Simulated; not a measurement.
# I6PtK2, PBE: a self-consistent calculation at fixed positions

Program: an electronic-structure code (development build), plane waves with its own PAW datasets. The cell is a known structure type with other elements put in, then strained and with its atoms displaced. It was generated, and needn't be a real material.

## Input

Lengths are in Å, energies in eV and positions fractional. Keys for the starting density, mixing and convergence are left out.

```yaml
crystal:
  lattice:
    - [7.653546, -0.051806, 0.012388]
    - [-3.871638, 6.581626, -0.062035]
    - [0.009979, -0.051942, 6.186206]
  atoms:
    - { symbol: I, position: [0.168359, 0.869899, 0.209419] }
    - { symbol: I, position: [0.119516, 0.268378, 0.230817] }
    - { symbol: I, position: [0.688344, 0.836656, 0.245463] }
    - { symbol: I, position: [0.876895, 0.16147, 0.789493] }
    - { symbol: I, position: [0.272459, 0.117991, 0.718883] }
    - { symbol: I, position: [0.858952, 0.705962, 0.779283] }
    - { symbol: Pt, position: [0.971785, 0.974314, 0.015538] }
    - { symbol: K, position: [0.305394, 0.636718, 0.759756] }
    - { symbol: K, position: [0.654217, 0.363867, 0.25991] }
kpoints:
  mp_grid: { grid: [3, 3, 3], shift: [0.5, 0.0, 0.0] }
magnetization:
  spin_polarized: false
scf:
  occupations: { method: fermi_dirac }
  lower_state_search: "off"
hamiltonian:
  pseudopotentials: { kind: paw }
  xc: pbe
basis:
  ecutwfc: 420
```

## Result

- Free energy: -60675.5623 eV per cell, -6741.7291 eV per atom (its zero depends on the PAW datasets)
- Energy extrapolated to zero smearing: -60675.5514 eV per cell
- Valence electrons: 138
- k-points at the start of the run: 14
- Spin: not polarised

Electrons near each atom are the smooth valence density's integral over a sphere (radii in Å: I 1.40, Pt 1.40, K 1.40). The spheres may overlap, only waves up to 11 Å⁻¹ are summed, and the values aren't ionic charges.

| Atom | Electrons |
|---|---|
| I 1 | 15.35 |
| I 2 | 15.40 |
| I 3 | 15.33 |
| I 4 | 15.34 |
| I 5 | 15.16 |
| I 6 | 15.46 |
| Pt 7 | 18.18 |
| K 8 | 7.80 |
| K 9 | 7.79 |

Long-wave Fourier components of the smooth valence density, as its integral over the cell times exp(-iG·r), in electrons:

| h k l | d, Å | Re | Im |
|---|---|---|---|
| 1 -1 0 | 6.649 | 37.6 | -0.74 |
| 1 0 0 | 6.571 | 39.6 | -0.24 |
| 0 1 0 | 6.555 | 37.0 | 2.99 |
| 0 0 1 | 6.186 | 25.2 | -1.85 |
| 1 -1 1 | 4.554 | 18.9 | -0.10 |
| 0 1 -1 | 4.537 | 10.1 | 7.98 |
| 1 0 -1 | 4.517 | 22.8 | 0.01 |
| 1 -1 -1 | 4.504 | 7.35 | 5.46 |
| 1 0 1 | 4.491 | 18.3 | 9.53 |
| 0 1 1 | 4.461 | 20.0 | 2.69 |
| 2 -1 0 | 3.826 | 3.47 | 8.68 |
| 1 -2 0 | 3.817 | 3.29 | -3.41 |
| 1 1 0 | 3.773 | 5.37 | -8.72 |
| 2 -2 0 | 3.324 | -29.0 | 0.48 |

This state isn't known to be the ground state.
